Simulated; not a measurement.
# La2Hg4Ir4, HSE06: a self-consistent calculation at fixed positions

Program: an electronic-structure code (development build), plane waves with its own PAW datasets. The cell is a known structure type with other elements put in, at an estimated volume. It was generated, and needn't be a real material.

## Input

Lengths are in Å, energies in eV and positions fractional. Keys for the starting density, mixing and convergence are left out.

```yaml
crystal:
  lattice:
    - [0.0, 5.501936, 3.526177]
    - [0.0, -5.501936, 3.526177]
    - [6.273635, 0.0, -3.526177]
  atoms:
    - { symbol: La, position: [0.0, 0.0, 0.0] }
    - { symbol: La, position: [0.75, 0.25, 0.5] }
    - { symbol: Hg, position: [0.323, 0.677, 0.0] }
    - { symbol: Hg, position: [0.677, 0.323, 0.0] }
    - { symbol: Hg, position: [0.427, 0.573, 0.5] }
    - { symbol: Hg, position: [0.073, 0.927, 0.5] }
    - { symbol: Ir, position: [0.3698, 0.3698, 0.7396] }
    - { symbol: Ir, position: [0.6302, 0.6302, 0.2604] }
    - { symbol: Ir, position: [0.3802, 0.8802, 0.7604] }
    - { symbol: Ir, position: [0.1198, 0.6198, 0.2396] }
kpoints:
  mp_grid: { grid: [2, 2, 2], shift: [0, 0, 0] }
magnetization:
  spin_polarized: false
scf:
  occupations: { method: fermi_dirac }
hamiltonian:
  pseudopotentials: { kind: paw }
  xc: hse06
basis:
  ecutwfc: 420
```

## Result

The hybrid ran on the mesh above. Its free energy and density were then corrected to a 4×4×3 mesh, by adding the change that a PBE run showed between the two meshes.

- Free energy: -115517.7174 eV per cell, -11551.7717 eV per atom (its zero depends on the PAW datasets)
- Valence electrons: 170
- k-points at the start of the run: 5
- Spin: not polarised

Electrons near each atom are the smooth valence density's integral over a sphere (radii in Å: La 1.40, Hg 1.40, Ir 1.40). The spheres may overlap, only waves up to 11 Å⁻¹ are summed, and the values aren't ionic charges.

| Atom | Electrons |
|---|---|
| La 1 | 7.92 |
| La 2 | 7.92 |
| Hg 3 | 19.10 |
| Hg 4 | 19.10 |
| Hg 5 | 19.10 |
| Hg 6 | 19.10 |
| Ir 7 | 16.16 |
| Ir 8 | 16.16 |
| Ir 9 | 16.16 |
| Ir 10 | 16.16 |

Long-wave Fourier components of the smooth valence density, as its integral over the cell times exp(-iG·r), in electrons:

| h k l | d, Å | Re | Im |
|---|---|---|---|
| 0 1 0 | 5.367 | -27.3 | 27.3 |
| 0 1 -1 | 5.367 | -27.3 | -27.3 |
| 1 0 0 | 5.367 | -27.3 | -27.3 |
| 1 0 -1 | 5.367 | -27.3 | 27.3 |
| 1 -1 1 | 4.136 | -29.0 | 0.00 |
| 1 -1 -1 | 4.136 | -29.0 | 0.00 |
| 0 1 1 | 3.419 | 10.0 | 10.0 |
| 0 1 -2 | 3.419 | 10.0 | -10.0 |
| 1 0 1 | 3.419 | 10.0 | -10.0 |
| 1 0 -2 | 3.419 | 10.0 | 10.0 |
| 1 -2 0 | 3.150 | 15.3 | -15.3 |
| 1 -2 1 | 3.150 | 15.3 | 15.3 |
| 2 -1 0 | 3.150 | 15.3 | -15.3 |
| 2 -1 -1 | 3.150 | 15.3 | 15.3 |

This state isn't known to be the ground state.
